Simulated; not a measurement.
# O4K2F2, revPBE: a self-consistent calculation at fixed positions

Program: an electronic-structure code (development build), plane waves with its own PAW datasets. The cell is a known structure type with other elements put in, then strained and with its atoms displaced. It was generated, and needn't be a real material.

## Input

Lengths are in Å, energies in eV and positions fractional. Keys for the starting density, mixing and convergence are left out.

```yaml
crystal:
  lattice:
    - [3.906024, -0.01597, -0.004113]
    - [-0.01597, 3.887371, -0.01429]
    - [-0.008536, -0.029653, 8.075026]
  atoms:
    - { symbol: O, position: [0.768062, 0.252429, 0.999414] }
    - { symbol: O, position: [0.251415, 0.769658, 0.995116] }
    - { symbol: K, position: [0.253299, 0.255727, 0.64507] }
    - { symbol: K, position: [0.717593, 0.730348, 0.339881] }
    - { symbol: F, position: [0.24429, 0.231521, 0.067244] }
    - { symbol: F, position: [0.758646, 0.777171, 0.930233] }
    - { symbol: O, position: [0.235759, 0.219803, 0.315176] }
    - { symbol: O, position: [0.716688, 0.749384, 0.683595] }
kpoints:
  mp_grid: { grid: [5, 5, 3], shift: [0.0, 0.0, 0.0] }
magnetization:
  spin_polarized: false
scf:
  occupations: { method: fermi_dirac }
  lower_state_search: "off"
hamiltonian:
  pseudopotentials: { kind: paw }
  xc: revpbe
basis:
  ecutwfc: 420
```

## Result

- Free energy: -6957.0406 eV per cell, -869.6301 eV per atom (its zero depends on the PAW datasets)
- Energy extrapolated to zero smearing: -6956.8877 eV per cell
- Valence electrons: 56
- k-points at the start of the run: 38
- Spin: not polarised

Electrons near each atom are the smooth valence density's integral over a sphere (radii in Å: O 0.95, K 1.40, F 0.96). The spheres may overlap, only waves up to 11 Å⁻¹ are summed, and the values aren't ionic charges.

| Atom | Electrons |
|---|---|
| O 1 | 5.16 |
| O 2 | 5.16 |
| K 3 | 7.87 |
| K 4 | 7.86 |
| F 5 | 6.40 |
| F 6 | 6.39 |
| O 7 | 5.34 |
| O 8 | 5.33 |

Long-wave Fourier components of the smooth valence density, as its integral over the cell times exp(-iG·r), in electrons:

| h k l | d, Å | Re | Im |
|---|---|---|---|
| 0 0 1 | 8.075 | 9.78 | -0.16 |
| 0 0 2 | 4.037 | 6.23 | 0.01 |
| 1 0 0 | 3.906 | -0.94 | -0.25 |
| 0 1 0 | 3.887 | 2.14 | -0.04 |
| 1 0 -1 | 3.519 | 5.94 | 0.83 |
| 1 0 1 | 3.513 | -2.21 | 0.08 |
| 0 1 -1 | 3.513 | 6.35 | 0.55 |
| 0 1 1 | 3.493 | -2.17 | 0.03 |
| 0 1 -2 | 2.811 | 11.6 | -1.51 |
| 1 0 -2 | 2.810 | 11.6 | -1.08 |
| 1 0 2 | 2.804 | -8.63 | -0.60 |
| 0 1 2 | 2.790 | -9.34 | -0.52 |
| 1 -1 0 | 2.767 | 19.4 | 0.98 |
| 1 1 0 | 2.744 | -18.7 | -3.89 |

This state isn't known to be the ground state.
